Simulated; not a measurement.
# Se2Na4, a composed functional: a self-consistent calculation at fixed positions

Program: an electronic-structure code (development build), plane waves with its own PAW datasets. The cell is strained, with displaced atoms. It was generated, and needn't be a real material.

## Input

Lengths are in Å, energies in eV and positions fractional. Keys for the starting density, mixing and convergence are left out.

```yaml
crystal:
  lattice:
    - [-3.548876, 0.035609, 3.432429]
    - [3.476247, 0.003863, 3.3598]
    - [-0.031746, 6.920106, 0.039472]
  atoms:
    - { symbol: Se, position: [0.96454, 0.933138, 0.96206] }
    - { symbol: Se, position: [0.530191, 0.479296, 0.45814] }
    - { symbol: Na, position: [0.911781, 0.470687, 0.190793] }
    - { symbol: Na, position: [0.474186, 0.914404, 0.727187] }
    - { symbol: Na, position: [0.060604, 0.569839, 0.793431] }
    - { symbol: Na, position: [0.502733, 0.974705, 0.268327] }
kpoints:
  mp_grid: { grid: [4, 4, 3], shift: [0.5, 0.5, 0.5] }
magnetization:
  spin_polarized: false
scf:
  occupations: { method: gaussian, width: 0.1136 }
  lower_state_search: "off"
hamiltonian:
  pseudopotentials: { kind: paw }
  xc: { exchange: r2scan, correlation: pbesol }
basis:
  ecutwfc: 500
```

## Result

- Free energy: -16935.7825 eV per cell, -2822.6304 eV per atom (its zero depends on the PAW datasets)
- Energy extrapolated to zero smearing: -16935.7825 eV per cell
- Valence electrons: 68
- k-points at the start of the run: 24
- Spin: not polarised

Electrons near each atom are the smooth valence density's integral over a sphere (radii in Å: Se 1.40, Na 1.40). The spheres may overlap, only waves up to 11 Å⁻¹ are summed, and the values aren't ionic charges.

| Atom | Electrons |
|---|---|
| Se 1 | 15.20 |
| Se 2 | 15.09 |
| Na 3 | 8.35 |
| Na 4 | 8.25 |
| Na 5 | 8.59 |
| Na 6 | 8.28 |

Long-wave Fourier components of the smooth valence density, as its integral over the cell times exp(-iG·r), in electrons:

| h k l | d, Å | Re | Im |
|---|---|---|---|
| 0 0 1 | 6.920 | 3.11 | -0.17 |
| 1 0 0 | 4.934 | -1.68 | 5.85 |
| 0 1 0 | 4.832 | -1.40 | 10.9 |
| 1 0 1 | 4.045 | 38.1 | 8.45 |
| 1 0 -1 | 3.990 | 23.0 | -5.91 |
| 0 1 1 | 3.965 | 9.23 | 12.0 |
| 0 1 -1 | 3.958 | 26.1 | 0.92 |
| 1 -1 0 | 3.512 | -3.72 | -5.33 |
| 0 0 2 | 3.460 | -3.66 | 10.0 |
| 1 1 0 | 3.395 | -0.81 | 1.32 |
| 1 -1 1 | 3.143 | -5.61 | -0.68 |
| 1 -1 -1 | 3.120 | 1.53 | 0.08 |
| 1 1 1 | 3.062 | -10.9 | 8.49 |
| 1 1 -1 | 3.035 | 3.74 | 6.52 |

This state isn't known to be the ground state.
